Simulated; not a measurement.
# Sb4Ti4, r2SCAN: a self-consistent calculation at fixed positions

Program: an electronic-structure code (development build), plane waves with its own PAW datasets. The cell is a known structure type with other elements put in, then strained and with its atoms displaced. It was generated, and needn't be a real material.

## Input

Lengths are in Å, energies in eV and positions fractional. Keys for the starting density, mixing and convergence are left out.

```yaml
crystal:
  lattice:
    - [1.72912, 3.13967, 0.229133]
    - [-1.913097, 3.24589, 0.157303]
    - [0.242059, 0.751846, 13.264154]
  atoms:
    - { symbol: Sb, position: [0.995742, 0.012817, 0.010498] }
    - { symbol: Sb, position: [0.018203, 0.978686, 0.489435] }
    - { symbol: Sb, position: [0.254305, 0.341232, 0.747489] }
    - { symbol: Sb, position: [0.638702, 0.68225, 0.235778] }
    - { symbol: Ti, position: [0.352839, 0.280861, 0.126421] }
    - { symbol: Ti, position: [0.686095, 0.658347, 0.64358] }
    - { symbol: Ti, position: [0.373558, 0.318911, 0.37999] }
    - { symbol: Ti, position: [0.630848, 0.674053, 0.868961] }
kpoints:
  mp_grid: { grid: [6, 6, 2], shift: [0.0, 0.5, 0.0] }
magnetization:
  spin_polarized: false
scf:
  occupations: { method: fermi_dirac }
  lower_state_search: "off"
hamiltonian:
  pseudopotentials: { kind: paw }
  xc: r2scan
basis:
  ecutwfc: 500
```

## Result

- Free energy: -36013.5495 eV per cell, -4501.6937 eV per atom (its zero depends on the PAW datasets)
- Energy extrapolated to zero smearing: -36013.4426 eV per cell
- Valence electrons: 108
- k-points at the start of the run: 36
- Spin: not polarised

Electrons near each atom are the smooth valence density's integral over a sphere (radii in Å: Sb 1.40, Ti 1.40). The spheres may overlap, only waves up to 11 Å⁻¹ are summed, and the values aren't ionic charges.

| Atom | Electrons |
|---|---|
| Sb 1 | 13.57 |
| Sb 2 | 13.52 |
| Sb 3 | 13.77 |
| Sb 4 | 13.57 |
| Ti 5 | 11.43 |
| Ti 6 | 11.18 |
| Ti 7 | 11.10 |
| Ti 8 | 11.09 |

Long-wave Fourier components of the smooth valence density, as its integral over the cell times exp(-iG·r), in electrons:

| h k l | d, Å | Re | Im |
|---|---|---|---|
| 0 0 1 | 13.185 | 1.43 | -0.47 |
| 0 0 2 | 6.593 | -2.86 | -2.54 |
| 0 0 3 | 4.395 | -2.20 | -8.88 |
| 0 0 4 | 3.296 | 6.96 | 7.70 |
| 0 1 0 | 3.241 | -2.70 | -0.13 |
| 1 1 0 | 3.172 | -7.75 | -4.16 |
| 1 1 1 | 3.171 | 4.55 | -8.43 |
| 0 1 1 | 3.163 | -2.49 | -5.78 |
| 0 1 -1 | 3.131 | 5.05 | 4.35 |
| 1 0 0 | 3.074 | -5.64 | -1.92 |
| 1 0 1 | 3.058 | -2.75 | 6.39 |
| 1 1 -1 | 3.004 | -6.24 | 0.96 |
| 1 1 2 | 3.001 | 28.3 | 9.73 |
| 0 1 2 | 2.934 | 26.5 | -2.61 |

This state isn't known to be the ground state.
